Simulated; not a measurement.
# VErC3, a composed functional: a self-consistent calculation at fixed positions

Program: an electronic-structure code (development build), plane waves with its own PAW datasets. The cell is a known structure type with other elements put in, then strained and with its atoms displaced. It was generated, and needn't be a real material.

## Input

Lengths are in Å, energies in eV and positions fractional. Keys for the starting density, mixing and convergence are left out.

```yaml
crystal:
  lattice:
    - [3.64222, -0.082177, 0.051665]
    - [-0.082177, 3.595746, 0.125731]
    - [0.051665, 0.125731, 3.858622]
  atoms:
    - { symbol: V, position: [0.532455, 0.509591, 0.501864] }
    - { symbol: Er, position: [0.023303, 0.006535, 0.027365] }
    - { symbol: C, position: [0.488522, 0.495849, 0.98919] }
    - { symbol: C, position: [0.022364, 0.484082, 0.496587] }
    - { symbol: C, position: [0.496315, 0.993419, 0.501353] }
kpoints:
  mp_grid: { grid: [5, 5, 5], shift: [0.5, 0.5, 0.5] }
magnetization:
  spin_polarized: false
scf:
  occupations: { method: fermi_dirac }
  lower_state_search: "off"
hamiltonian:
  pseudopotentials: { kind: paw }
  xc: { exchange: { b88: 0.38, pbe: 0.62 }, correlation: lyp }
basis:
  ecutwfc: 420
```

## Result

- Free energy: -15753.1939 eV per cell, -3150.6388 eV per atom (its zero depends on the PAW datasets)
- Energy extrapolated to zero smearing: -15752.9912 eV per cell
- Valence electrons: 47
- k-points at the start of the run: 63
- Spin: not polarised

Electrons near each atom are the smooth valence density's integral over a sphere (radii in Å: V 1.40, Er 1.40, C 1.06). The spheres may overlap, only waves up to 11 Å⁻¹ are summed, and the values aren't ionic charges.

| Atom | Electrons |
|---|---|
| V 1 | 14.72 |
| Er 2 | 20.25 |
| C 3 | 3.82 |
| C 4 | 3.94 |
| C 5 | 3.97 |

Long-wave Fourier components of the smooth valence density, as its integral over the cell times exp(-iG·r), in electrons:

| h k l | d, Å | Re | Im |
|---|---|---|---|
| 0 0 1 | 3.851 | 3.76 | -2.61 |
| 1 0 0 | 3.638 | 3.94 | -1.09 |
| 0 1 0 | 3.587 | 3.92 | -0.33 |
| 0 1 1 | 2.719 | 19.0 | -3.49 |
| 1 0 1 | 2.685 | 18.3 | -5.93 |
| 1 -1 0 | 2.616 | 18.7 | -1.86 |
| 1 0 -1 | 2.606 | 18.6 | -0.73 |
| 0 1 -1 | 2.539 | 18.1 | 1.46 |
| 1 1 0 | 2.497 | 17.5 | -4.14 |
| 1 -1 -1 | 2.193 | 9.43 | 1.11 |
| 1 1 1 | 2.163 | 8.76 | -1.87 |
| 1 -1 1 | 2.136 | 8.71 | -2.22 |
| 1 1 -1 | 2.033 | 8.57 | 1.34 |
| 0 0 2 | 1.925 | 17.9 | -3.20 |

This state isn't known to be the ground state.
